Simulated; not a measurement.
# In2Se4Tl2S, PBE: a self-consistent calculation at fixed positions

Program: an electronic-structure code (development build), plane waves with its own PAW datasets. The cell is a crystal's, with a point defect. It was generated, and needn't be a real material.

## Input

Lengths are in Å, energies in eV and positions fractional. Keys for the starting density, mixing and convergence are left out.

```yaml
crystal:
  lattice:
    - [-4.071955, 4.110173, 3.454047]
    - [4.06145, -4.269302, 3.629446]
    - [3.999122, 4.19647, -3.641843]
  atoms:
    - { symbol: In, position: [0.78632, 0.260552, 0.533075] }
    - { symbol: In, position: [0.248944, 0.74805, 0.498789] }
    - { symbol: Se, position: [0.668711, 0.164383, 0.847999] }
    - { symbol: Se, position: [0.188746, 0.343938, 0.518258] }
    - { symbol: Se, position: [0.33275, 0.850044, 0.144245] }
    - { symbol: Se, position: [0.845895, 0.666595, 0.521506] }
    - { symbol: Tl, position: [0.242805, 0.258288, 0.99888] }
    - { symbol: Tl, position: [0.741067, 0.758571, 0.996061] }
    - { symbol: S, position: [0.607902, 0.81386, 0.501327] }
kpoints:
  mp_grid: { grid: [4, 4, 3], shift: [0.0, 0.5, 0.5] }
magnetization:
  spin_polarized: false
scf:
  occupations: { method: fermi_dirac }
  lower_state_search: "off"
hamiltonian:
  pseudopotentials: { kind: paw }
  xc: pbe
basis:
  ecutwfc: 420
```

## Result

- Free energy: -56862.3605 eV per cell, -6318.0401 eV per atom (its zero depends on the PAW datasets)
- Energy extrapolated to zero smearing: -56862.2872 eV per cell
- Valence electrons: 122
- k-points at the start of the run: 24
- Spin: not polarised

Electrons near each atom are the smooth valence density's integral over a sphere (radii in Å: In 1.40, Se 1.40, Tl 1.40, S 1.32). The spheres may overlap, only waves up to 11 Å⁻¹ are summed, and the values aren't ionic charges.

| Atom | Electrons |
|---|---|
| In 1 | 11.51 |
| In 2 | 11.69 |
| Se 3 | 14.99 |
| Se 4 | 15.00 |
| Se 5 | 14.90 |
| Se 6 | 15.12 |
| Tl 7 | 11.14 |
| Tl 8 | 11.14 |
| S 9 | 5.58 |

Long-wave Fourier components of the smooth valence density, as its integral over the cell times exp(-iG·r), in electrons:

| h k l | d, Å | Re | Im |
|---|---|---|---|
| 1 -1 0 | 5.834 | -13.4 | 6.46 |
| 0 0 1 | 5.731 | -16.1 | 6.42 |
| 0 1 -1 | 5.510 | 2.45 | -2.25 |
| 1 0 -1 | 5.328 | 1.75 | -3.37 |
| 0 1 0 | 5.309 | 1.64 | 4.01 |
| 1 0 0 | 5.269 | -1.86 | 1.08 |
| 1 -1 1 | 4.150 | 6.02 | -3.60 |
| 1 -1 -1 | 4.030 | 8.59 | -2.80 |
| 1 1 -1 | 3.539 | 17.4 | 0.34 |
| 1 -2 1 | 3.344 | 28.8 | -3.89 |
| 0 1 -2 | 3.309 | -30.2 | 2.63 |
| 1 -2 0 | 3.267 | -34.3 | 0.19 |
| 2 -1 0 | 3.239 | 26.7 | -5.00 |
| 1 0 -2 | 3.239 | 28.9 | 1.89 |

This state isn't known to be the ground state.
